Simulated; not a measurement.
# La2Sn2Pd2, r2SCAN: a self-consistent calculation at fixed positions

Program: an electronic-structure code (development build), plane waves with its own PAW datasets. The cell is a known structure type with other elements put in, at an estimated volume. It was generated, and needn't be a real material.

## Input

Lengths are in Å, energies in eV and positions fractional. Keys for the starting density, mixing and convergence are left out.

```yaml
crystal:
  lattice:
    - [2.32269527, 4.02302546, 0.0]
    - [-2.32269527, 4.02302546, 0.0]
    - [0.0, 0.0, 7.58278863]
  atoms:
    - { symbol: La, position: [0.0, 0.0, 0.02326] }
    - { symbol: La, position: [0.0, 0.0, 0.52326] }
    - { symbol: Sn, position: [0.6667, 0.6666, 0.8014] }
    - { symbol: Sn, position: [0.3334, 0.3333, 0.3014] }
    - { symbol: Pd, position: [0.6667, 0.6666, 0.22] }
    - { symbol: Pd, position: [0.3334, 0.3333, 0.72] }
kpoints:
  mp_grid: { grid: [5, 5, 3], shift: [0.0, 0.0, 0.0] }
magnetization:
  spin_polarized: false
scf:
  occupations: { method: fermi_dirac }
  lower_state_search: "off"
hamiltonian:
  pseudopotentials: { kind: paw }
  xc: r2scan
basis:
  ecutwfc: 500
```

## Result

- Free energy: -38583.4708 eV per cell, -6430.5785 eV per atom (its zero depends on the PAW datasets)
- Energy extrapolated to zero smearing: -38583.3700 eV per cell
- Valence electrons: 86
- k-points at the start of the run: 24
- Spin: not polarised

Electrons near each atom are the smooth valence density's integral over a sphere (radii in Å: La 1.40, Sn 1.40, Pd 1.40). The spheres may overlap, only waves up to 11 Å⁻¹ are summed, and the values aren't ionic charges.

| Atom | Electrons |
|---|---|
| La 1 | 8.25 |
| La 2 | 8.25 |
| Sn 3 | 12.46 |
| Sn 4 | 12.46 |
| Pd 5 | 17.38 |
| Pd 6 | 17.38 |

Long-wave Fourier components of the smooth valence density, as the integral over the cell of the density times exp(-iG·r), in electrons:

| h k l | d, Å | Re | Im |
|---|---|---|---|
| 0 1 0 | 4.023 | -12.3 | -0.01 |
| 1 0 0 | 4.023 | -12.3 | 0.01 |
| 1 1 0 | 4.023 | -12.3 | 0.00 |
| 0 0 2 | 3.791 | -30.2 | -1.51 |
| 0 1 1 | 3.554 | 7.04 | 9.44 |
| 0 1 -1 | 3.554 | -7.04 | 9.44 |
| 1 0 1 | 3.554 | 7.04 | 9.44 |
| 1 0 -1 | 3.554 | -7.04 | 9.44 |
| 1 1 1 | 3.554 | -7.04 | -9.44 |
| 1 1 -1 | 3.554 | 7.04 | -9.44 |
| 0 1 2 | 2.759 | 22.6 | -2.54 |
| 0 1 -2 | 2.759 | 22.6 | 2.55 |
| 1 0 2 | 2.759 | 22.6 | -2.55 |
| 1 0 -2 | 2.759 | 22.6 | 2.54 |

This state isn't known to be the ground state.
